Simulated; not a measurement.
# Y4F12, PBE: a self-consistent calculation at fixed positions

Program: an electronic-structure code (development build), plane waves with its own PAW datasets. The cell is a slab in vacuum. It was generated, and needn't be a real material.

## Input

Lengths are in Å, energies in eV and positions fractional. Keys for the starting density, mixing and convergence are left out.

```yaml
crystal:
  lattice:
    - [4.421987, 0.0, 0.0]
    - [-0.729288, -7.055087, 0.0]
    - [0.0, 0.0, 22.54370258]
  atoms:
    - { symbol: "Y", position: [0.996753, 0.234423, 0.39611353] }
    - { symbol: "Y", position: [0.565595, 0.781057, 0.60437935] }
    - { symbol: "Y", position: [0.414905, 0.307391, 0.53438628] }
    - { symbol: "Y", position: [0.988613, 0.762917, 0.46756122] }
    - { symbol: F, position: [0.587201, 0.254938, 0.44207039] }
    - { symbol: F, position: [0.118029, 0.761972, 0.5674023] }
    - { symbol: F, position: [0.926161, 0.272668, 0.56944184] }
    - { symbol: F, position: [0.363636, 0.721323, 0.4213089] }
    - { symbol: F, position: [0.364471, 0.103606, 0.6227865] }
    - { symbol: F, position: [0.859192, 0.92299, 0.38549635] }
    - { symbol: F, position: [0.172867, 0.451128, 0.47494169] }
    - { symbol: F, position: [0.656799, 0.592126, 0.51517011] }
    - { symbol: F, position: [0.665514, 0.975481, 0.52146479] }
    - { symbol: F, position: [0.057848, 0.074223, 0.46427249] }
    - { symbol: F, position: [0.859429, 0.567823, 0.37704543] }
    - { symbol: F, position: [0.398144, 0.471166, 0.62295457] }
kpoints:
  mp_grid: { grid: [4, 3, 1], shift: [0.0, 0.0, 0.0] }
magnetization:
  spin_polarized: false
scf:
  occupations: { method: gaussian, width: 0.0801 }
  lower_state_search: "off"
hamiltonian:
  pseudopotentials: { kind: paw }
  xc: pbe
efield:
  axis: 3
  dipole_correction: true
basis:
  ecutwfc: 420
```

## Result

- Free energy: -25118.4080 eV per cell, -1569.9005 eV per atom (its zero depends on the PAW datasets)
- Energy extrapolated to zero smearing: -25118.4080 eV per cell
- Valence electrons: 128
- k-points at the start of the run: 7
- Spin: not polarised

Electrons near each atom are the smooth valence density's integral over a sphere (radii in Å: Y 1.40, F 0.96). The spheres may overlap, only waves up to 11 Å⁻¹ are summed, and the values aren't ionic charges.

| Atom | Electrons |
|---|---|
| Y 1 | 9.02 |
| Y 2 | 8.68 |
| Y 3 | 8.90 |
| Y 4 | 9.08 |
| F 5 | 6.75 |
| F 6 | 6.74 |
| F 7 | 6.70 |
| F 8 | 6.73 |
| F 9 | 6.64 |
| F 10 | 6.71 |
| F 11 | 6.78 |
| F 12 | 6.78 |
| F 13 | 6.69 |
| F 14 | 6.83 |
| F 15 | 6.64 |
| F 16 | 6.68 |

Long-wave Fourier components of the smooth valence density, as its integral over the cell times exp(-iG·r), in electrons:

| h k l | d, Å | Re | Im |
|---|---|---|---|
| 0 0 1 | 22.544 | -111 | -0.65 |
| 0 0 2 | 11.272 | 69.7 | 1.67 |
| 0 0 3 | 7.515 | -22.0 | -2.98 |
| 0 1 0 | 7.055 | -2.70 | 0.62 |
| 0 1 1 | 6.733 | 3.16 | -0.61 |
| 0 1 -1 | 6.733 | 1.56 | -0.03 |
| 0 1 2 | 5.980 | -2.38 | 0.34 |
| 0 1 -2 | 5.980 | -0.96 | -1.29 |
| 0 0 4 | 5.636 | -12.3 | 4.00 |
| 0 1 3 | 5.144 | 0.96 | -0.11 |
| 0 1 -3 | 5.144 | 1.74 | 2.96 |
| 0 0 5 | 4.509 | 23.4 | -4.09 |
| 0 1 4 | 4.403 | -0.15 | 0.00 |
| 0 1 -4 | 4.403 | -3.57 | -4.08 |

This state isn't known to be the ground state.
